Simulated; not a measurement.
# Nb3P3, a composed functional: a self-consistent calculation at fixed positions

Program: an electronic-structure code (development build), plane waves with its own PAW datasets. The cell is a known structure type with other elements put in, at an estimated volume. It was generated, and needn't be a real material.

## Input

Lengths are in Å, energies in eV and positions fractional. Keys for the starting density, mixing and convergence are left out.

```yaml
crystal:
  lattice:
    - [2.82236853, 4.88848353, 0.0]
    - [-2.82236853, 4.88848353, 0.0]
    - [0.0, 0.0, 3.16584233]
  atoms:
    - { symbol: Nb, position: [0.0, 0.0, 0.0] }
    - { symbol: P, position: [0.5, 0.5, 0.0] }
    - { symbol: P, position: [0.5, 0.0, 0.0] }
    - { symbol: P, position: [0.0, 0.5, 0.0] }
    - { symbol: Nb, position: [0.3333, 0.3334, 0.5] }
    - { symbol: Nb, position: [0.6666, 0.6667, 0.5] }
kpoints:
  mp_grid: { grid: [4, 4, 6], shift: [0.0, 0.0, 0.0] }
magnetization:
  spin_polarized: false
scf:
  occupations: { method: gaussian, width: 0.1189 }
  lower_state_search: "off"
hamiltonian:
  pseudopotentials: { kind: paw }
  xc: { exchange: { slater: 0.19, rpw86: 0.81 }, correlation: pbe }
basis:
  ecutwfc: 420
```

## Result

- Free energy: -15935.8562 eV per cell, -2655.9760 eV per atom (its zero depends on the PAW datasets)
- Energy extrapolated to zero smearing: -15935.8473 eV per cell
- Valence electrons: 54
- k-points at the start of the run: 28
- Spin: not polarised

Electrons near each atom are the smooth valence density's integral over a sphere (radii in Å: Nb 1.40, P 1.39). The spheres may overlap, only waves up to 11 Å⁻¹ are summed, and the values aren't ionic charges.

| Atom | Electrons |
|---|---|
| Nb 1 | 11.14 |
| P 2 | 5.72 |
| P 3 | 5.72 |
| P 4 | 5.72 |
| Nb 5 | 12.47 |
| Nb 6 | 12.47 |

Long-wave Fourier components of the smooth valence density, as its integral over the cell times exp(-iG·r), in electrons:

| h k l | d, Å | Re | Im |
|---|---|---|---|
| 0 1 0 | 4.888 | -3.52 | 0.00 |
| 1 0 0 | 4.888 | -3.52 | 0.00 |
| 1 1 0 | 4.888 | -3.52 | 0.00 |
| 0 0 1 | 3.166 | -1.32 | 0.00 |
| 1 -1 0 | 2.822 | 17.6 | 0.01 |
| 1 2 0 | 2.822 | 17.6 | 0.00 |
| 2 1 0 | 2.822 | 17.6 | 0.00 |
| 0 1 1 | 2.657 | 10.3 | 0.00 |
| 0 1 -1 | 2.657 | 10.3 | 0.00 |
| 1 0 1 | 2.657 | 10.3 | 0.00 |
| 1 0 -1 | 2.657 | 10.3 | 0.00 |
| 1 1 1 | 2.657 | 10.3 | 0.00 |
| 1 1 -1 | 2.657 | 10.3 | 0.00 |
| 0 2 0 | 2.444 | 3.12 | 0.00 |

This state isn't known to be the ground state.
